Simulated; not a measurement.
# Br2Ge6Si, a composed functional: a self-consistent calculation at fixed positions

Program: an electronic-structure code (development build), plane waves with its own PAW datasets. The cell is a crystal's, with a point defect. It was generated, and needn't be a real material.

## Input

Lengths are in Å, energies in eV and positions fractional. Keys for the starting density, mixing and convergence are left out.

```yaml
crystal:
  lattice:
    - [-2.242124, 6.599974, 5.266943]
    - [4.429034, -0.105446, 0.117448]
    - [2.031231, 2.037752, -5.142882]
  atoms:
    - { symbol: Br, position: [0.264311, 0.496674, 0.20432] }
    - { symbol: Br, position: [0.760273, 0.504428, 0.759205] }
    - { symbol: Ge, position: [0.987602, 0.038601, 0.970252] }
    - { symbol: Ge, position: [0.512375, 0.981248, 0.544468] }
    - { symbol: Ge, position: [0.403961, 0.237898, 0.904942] }
    - { symbol: Ge, position: [0.854722, 0.277996, 0.394741] }
    - { symbol: Ge, position: [0.12241, 0.768774, 0.603544] }
    - { symbol: Ge, position: [0.650754, 0.781176, 0.066603] }
    - { symbol: Si, position: [0.526245, 0.552075, 0.483716] }
kpoints:
  mp_grid: { grid: [3, 4, 4], shift: [0.5, 0.0, 0.5] }
magnetization:
  spin_polarized: false
scf:
  occupations: { method: fermi_dirac }
  lower_state_search: "off"
hamiltonian:
  pseudopotentials: { kind: paw }
  xc: { exchange: { slater: 0.73, rpbe: 0.27 }, correlation: pbe }
basis:
  ecutwfc: 420
```

## Result

- Free energy: -31258.0857 eV per cell, -3473.1206 eV per atom (its zero depends on the PAW datasets)
- Energy extrapolated to zero smearing: -31257.9932 eV per cell
- Valence electrons: 102
- k-points at the start of the run: 24
- Spin: not polarised

Electrons near each atom are the smooth valence density's integral over a sphere (radii in Å: Br 1.40, Ge 1.40, Si 1.40). The spheres may overlap, only waves up to 11 Å⁻¹ are summed, and the values aren't ionic charges.

| Atom | Electrons |
|---|---|
| Br 1 | 6.10 |
| Br 2 | 6.25 |
| Ge 3 | 12.41 |
| Ge 4 | 13.10 |
| Ge 5 | 12.47 |
| Ge 6 | 12.47 |
| Ge 7 | 12.37 |
| Ge 8 | 12.62 |
| Si 9 | 4.14 |

Long-wave Fourier components of the smooth valence density, as its integral over the cell times exp(-iG·r), in electrons:

| h k l | d, Å | Re | Im |
|---|---|---|---|
| 1 0 0 | 8.059 | -4.52 | 7.04 |
| 0 0 1 | 5.344 | 1.22 | 7.26 |
| 1 0 -1 | 5.226 | -9.93 | 2.95 |
| 0 1 0 | 4.150 | 13.8 | -0.72 |
| 2 0 0 | 4.029 | 13.4 | 0.09 |
| 1 -1 -1 | 3.997 | 19.4 | 4.19 |
| 1 -1 0 | 3.968 | -1.55 | 0.86 |
| 1 0 1 | 3.947 | 6.83 | -1.01 |
| 2 0 -1 | 3.806 | -4.31 | -6.70 |
| 0 1 1 | 3.755 | 0.72 | 2.84 |
| 1 1 0 | 3.463 | 0.03 | -0.16 |
| 2 -1 -1 | 3.429 | 4.65 | 12.5 |
| 2 -1 0 | 3.166 | -13.9 | 0.08 |
| 1 1 1 | 3.014 | -14.1 | 2.59 |

This state isn't known to be the ground state.
